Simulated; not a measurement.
# Y2Ge2O7, BLYP: a self-consistent calculation at fixed positions

Program: an electronic-structure code (development build), plane waves with its own PAW datasets. The cell is a known structure type with other elements put in, at an estimated volume, with no exact symmetry. It was generated, and needn't be a real material.

## Input

Lengths are in Å, energies in eV and positions fractional. Keys for the starting density, mixing and convergence are left out.

```yaml
crystal:
  lattice:
    - [3.66823887, 4.68397701, 0.12915714]
    - [3.57742809, -4.61435808, -0.02412877]
    - [0.94088596, -0.06929001, -4.45561559]
  atoms:
    - { symbol: "Y", position: [0.291143, 0.697925, 0.968554] }
    - { symbol: "Y", position: [0.702187, 0.296506, 0.012945] }
    - { symbol: Ge, position: [0.225462, 0.232766, 0.599363] }
    - { symbol: Ge, position: [0.789383, 0.782135, 0.421386] }
    - { symbol: O, position: [0.999929, 0.98546, 0.517176] }
    - { symbol: O, position: [0.361822, 0.390846, 0.296615] }
    - { symbol: O, position: [0.621621, 0.626031, 0.718652] }
    - { symbol: O, position: [0.371856, 0.094453, 0.770178] }
    - { symbol: O, position: [0.919246, 0.621865, 0.198591] }
    - { symbol: O, position: [0.610705, 0.896477, 0.215279] }
    - { symbol: O, position: [0.075925, 0.38723, 0.78962] }
kpoints:
  mp_grid: { grid: [3, 3, 4], shift: [0.5, 0.5, 0.0] }
magnetization:
  spin_polarized: false
scf:
  occupations: { method: fermi_dirac }
  lower_state_search: "off"
hamiltonian:
  pseudopotentials: { kind: paw }
  xc: blyp
basis:
  ecutwfc: 420
```

## Result

- Free energy: -20326.5767 eV per cell, -1847.8706 eV per atom (its zero depends on the PAW datasets)
- Energy extrapolated to zero smearing: -20326.5767 eV per cell
- Valence electrons: 92
- k-points at the start of the run: 19
- Spin: not polarised

Electrons near each atom are the smooth valence density's integral over a sphere (radii in Å: Y 1.40, Ge 1.40, O 0.95). The spheres may overlap, only waves up to 11 Å⁻¹ are summed, and the values aren't ionic charges.

| Atom | Electrons |
|---|---|
| Y 1 | 8.87 |
| Y 2 | 8.79 |
| Ge 3 | 16.78 |
| Ge 4 | 16.27 |
| O 5 | 5.93 |
| O 6 | 5.96 |
| O 7 | 5.92 |
| O 8 | 6.04 |
| O 9 | 5.82 |
| O 10 | 5.85 |
| O 11 | 5.88 |

Long-wave Fourier components of the smooth valence density, as its integral over the cell times exp(-iG·r), in electrons:

| h k l | d, Å | Re | Im |
|---|---|---|---|
| 1 0 0 | 5.718 | -0.24 | -1.04 |
| 0 1 0 | 5.578 | -3.31 | 1.28 |
| 1 -1 0 | 4.646 | 20.9 | 0.41 |
| 0 0 1 | 4.467 | -7.48 | 2.95 |
| 0 1 1 | 3.821 | 4.40 | -0.17 |
| 1 0 1 | 3.775 | 7.64 | 0.52 |
| 1 1 0 | 3.555 | -21.6 | 2.04 |
| 1 0 -1 | 3.311 | -24.5 | 0.24 |
| 1 -1 -1 | 3.276 | -34.5 | -0.91 |
| 0 1 -1 | 3.227 | -23.8 | -0.55 |
| 1 -1 1 | 3.167 | -33.7 | 1.21 |
| 1 1 1 | 3.087 | 32.8 | -2.37 |
| 2 -1 0 | 2.867 | 7.69 | -1.55 |
| 2 0 0 | 2.859 | -15.8 | 1.41 |

This state isn't known to be the ground state.
